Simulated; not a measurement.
# TiBr2, HSE06: a self-consistent calculation at fixed positions

Program: an electronic-structure code (development build), plane waves with its own PAW datasets. The cell is a known structure type with other elements put in, at an estimated volume. It was generated, and needn't be a real material.

## Input

Lengths are in Å, energies in eV and positions fractional. Keys for the starting density, mixing and convergence are left out.

```yaml
crystal:
  lattice:
    - [3.822656, 0.0, 0.0]
    - [-1.911328, 3.310521, 0.0]
    - [0.0, 0.0, 6.280795]
  atoms:
    - { symbol: Ti, position: [0.0, 0.0, 0.0], spin: 1.0 }
    - { symbol: Br, position: [0.33333, 0.66667, 0.25] }
    - { symbol: Br, position: [0.66667, 0.33333, 0.75] }
kpoints:
  mp_grid: { grid: [5, 5, 3], shift: [0, 0, 0] }
magnetization:
  spin_polarized: true
scf:
  occupations: { method: fermi_dirac }
hamiltonian:
  pseudopotentials: { kind: paw }
  xc: hse06
basis:
  ecutwfc: 420
```

## Result

- Free energy: -8073.3436 eV per cell, -2691.1145 eV per atom (its zero depends on the PAW datasets)
- Energy extrapolated to zero smearing: -8073.3436 eV per cell
- Valence electrons: 26
- k-points at the start of the run: 12
- Spin: collinear
- Total spin moment of the cell: about 2.0 μB

Electrons near each atom are the smooth valence density's integral over a sphere (radii in Å: Ti 1.40, Br 1.40). The spheres may overlap, only waves up to 11 Å⁻¹ are summed, and the values aren't ionic charges. The spin moments are the program's own, from other spheres that don't overlap.

| Atom | Electrons | Spin moment, μB |
|---|---|---|
| Ti 1 | 10.67 | 1.63 |
| Br 2 | 6.17 | 0.00 |
| Br 3 | 6.17 | 0.00 |

Long-wave Fourier components of the smooth valence density, as its integral over the cell times exp(-iG·r), in electrons:

| h k l | d, Å | Re | Im |
|---|---|---|---|
| 0 0 1 | 6.281 | 10.4 | 0.00 |
| 1 0 0 | 3.311 | 4.41 | 0.00 |
| 1 -1 0 | 3.311 | 4.41 | 0.00 |
| 0 1 0 | 3.311 | 4.41 | 0.00 |
| 0 0 2 | 3.140 | 1.42 | 0.00 |
| 1 0 1 | 2.929 | 2.42 | 0.00 |
| 1 0 -1 | 2.929 | 11.9 | 0.00 |
| 0 1 1 | 2.929 | 11.9 | 0.00 |
| 0 1 -1 | 2.929 | 2.42 | 0.00 |
| 1 -1 1 | 2.929 | 11.9 | 0.00 |
| 1 -1 -1 | 2.929 | 2.42 | 0.00 |
| 1 0 2 | 2.278 | 7.13 | 0.00 |
| 1 0 -2 | 2.278 | 7.22 | 0.00 |
| 0 1 2 | 2.278 | 7.22 | 0.00 |

This state isn't known to be the ground state.
